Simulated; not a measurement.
# RuMo, PBE: a self-consistent calculation at fixed positions

Program: an electronic-structure code (development build), plane waves with its own PAW datasets. The cell is a known structure type with other elements put in, then strained and with its atoms displaced. It was generated, and needn't be a real material.

## Input

Lengths are in Å, energies in eV and positions fractional. Keys for the starting density, mixing and convergence are left out.

```yaml
crystal:
  lattice:
    - [2.703125, 0.030439, -0.013271]
    - [0.030439, 2.825293, -0.03296]
    - [-0.018644, -0.046306, 3.888493]
  atoms:
    - { symbol: Ru, position: [0.978153, 0.969581, 0.021185] }
    - { symbol: Mo, position: [0.550602, 0.577693, 0.471313] }
kpoints:
  mp_grid: { grid: [7, 6, 5], shift: [0.5, 0.0, 0.5] }
magnetization:
  spin_polarized: false
scf:
  occupations: { method: gaussian, width: 0.1083 }
  lower_state_search: "off"
hamiltonian:
  pseudopotentials: { kind: paw }
  xc: pbe
basis:
  ecutwfc: 420
```

## Result

- Free energy: -10834.1350 eV per cell, -5417.0675 eV per atom (its zero depends on the PAW datasets)
- Energy extrapolated to zero smearing: -10834.1263 eV per cell
- Valence electrons: 30
- k-points at the start of the run: 106
- Spin: not polarised

Electrons near each atom are the smooth valence density's integral over a sphere (radii in Å: Ru 1.40, Mo 1.40). The spheres may overlap, only waves up to 11 Å⁻¹ are summed, and the values aren't ionic charges.

| Atom | Electrons |
|---|---|
| Ru 1 | 15.50 |
| Mo 2 | 12.99 |

Long-wave Fourier components of the smooth valence density, as its integral over the cell times exp(-iG·r), in electrons:

| h k l | d, Å | Re | Im |
|---|---|---|---|
| 0 0 1 | 3.888 | 2.12 | -3.31 |
| 0 1 0 | 2.824 | 2.58 | 5.18 |
| 1 0 0 | 2.703 | 2.11 | 3.36 |
| 0 1 -1 | 2.311 | 11.1 | -1.13 |
| 0 1 1 | 2.260 | 12.0 | -1.22 |
| 1 0 -1 | 2.229 | 11.1 | -0.67 |
| 1 0 1 | 2.209 | 11.8 | -0.68 |
| 1 1 0 | 1.974 | 8.21 | -1.20 |
| 0 0 2 | 1.944 | 9.06 | 0.01 |
| 1 -1 0 | 1.932 | 9.38 | 0.39 |
| 1 1 -1 | 1.777 | 2.24 | 4.88 |
| 1 1 1 | 1.744 | 1.70 | 2.76 |
| 1 -1 1 | 1.736 | 1.28 | -1.91 |
| 1 -1 -1 | 1.723 | 1.14 | 0.37 |

This state isn't known to be the ground state.
